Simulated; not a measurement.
# Pt2H8K4, r2SCAN: a self-consistent calculation at fixed positions

Program: an electronic-structure code (development build), plane waves with its own PAW datasets. The cell is strained, with displaced atoms. It was generated, and needn't be a real material.

## Input

Lengths are in Å, energies in eV and positions fractional. Keys for the starting density, mixing and convergence are left out.

```yaml
crystal:
  lattice:
    - [5.540886, 0.027406, -0.080883]
    - [0.027406, 5.429379, -0.152595]
    - [-0.117152, -0.22102, 7.676564]
  atoms:
    - { symbol: Pt, position: [0.022279, 0.015183, 0.014654] }
    - { symbol: Pt, position: [0.474964, 0.465828, 0.485317] }
    - { symbol: H, position: [0.21133, 0.203631, 0.981219] }
    - { symbol: H, position: [0.270875, 0.677412, 0.494905] }
    - { symbol: H, position: [0.808767, 0.816901, 0.99513] }
    - { symbol: H, position: [0.692804, 0.329008, 0.505927] }
    - { symbol: H, position: [0.003403, 0.990303, 0.188696] }
    - { symbol: H, position: [0.527954, 0.501417, 0.685593] }
    - { symbol: H, position: [0.485975, 0.475791, 0.3383] }
    - { symbol: H, position: [0.992772, 0.026439, 0.833939] }
    - { symbol: K, position: [0.019747, 0.48537, 0.215993] }
    - { symbol: K, position: [0.018003, 0.503352, 0.723685] }
    - { symbol: K, position: [0.491314, 0.002657, 0.234405] }
    - { symbol: K, position: [0.531504, 0.005536, 0.752887] }
kpoints:
  mp_grid: { grid: [3, 4, 3], shift: [0.0, 0.0, 0.5] }
magnetization:
  spin_polarized: false
scf:
  occupations: { method: fermi_dirac }
  lower_state_search: "off"
hamiltonian:
  pseudopotentials: { kind: paw }
  xc: r2scan
basis:
  ecutwfc: 500
```

## Result

- Free energy: -31369.6172 eV per cell, -2240.6869 eV per atom (its zero depends on the PAW datasets)
- Energy extrapolated to zero smearing: -31369.6172 eV per cell
- Valence electrons: 80
- k-points at the start of the run: 19
- Spin: not polarised

Electrons near each atom are the smooth valence density's integral over a sphere (radii in Å: Pt 1.40, H 0.66, K 1.40). The spheres may overlap, only waves up to 11 Å⁻¹ are summed, and the values aren't ionic charges.

| Atom | Electrons |
|---|---|
| Pt 1 | 18.08 |
| Pt 2 | 18.20 |
| H 3 | 0.82 |
| H 4 | 0.75 |
| H 5 | 0.75 |
| H 6 | 0.90 |
| H 7 | 1.00 |
| H 8 | 0.78 |
| H 9 | 1.56 |
| H 10 | 0.94 |
| K 11 | 7.90 |
| K 12 | 7.86 |
| K 13 | 7.89 |
| K 14 | 7.85 |

Long-wave Fourier components of the smooth valence density, as its integral over the cell times exp(-iG·r), in electrons:

| h k l | d, Å | Re | Im |
|---|---|---|---|
| 0 0 1 | 7.665 | 1.25 | -2.85 |
| 1 0 0 | 5.539 | 0.23 | -5.34 |
| 0 1 0 | 5.423 | 0.10 | -5.91 |
| 1 0 -1 | 4.553 | 32.9 | 0.20 |
| 0 1 -1 | 4.550 | 32.7 | 1.72 |
| 1 0 1 | 4.428 | 27.7 | 0.23 |
| 0 1 1 | 4.313 | 30.2 | 1.20 |
| 1 1 0 | 3.892 | 4.67 | 4.26 |
| 1 -1 0 | 3.858 | 6.02 | 0.78 |
| 0 0 2 | 3.832 | 3.62 | -4.84 |
| 1 1 -1 | 3.559 | -1.89 | -5.53 |
| 1 -1 1 | 3.474 | 1.08 | -1.65 |
| 1 -1 -1 | 3.419 | 2.83 | 2.85 |
| 1 1 1 | 3.387 | -4.78 | -9.39 |

This state isn't known to be the ground state.
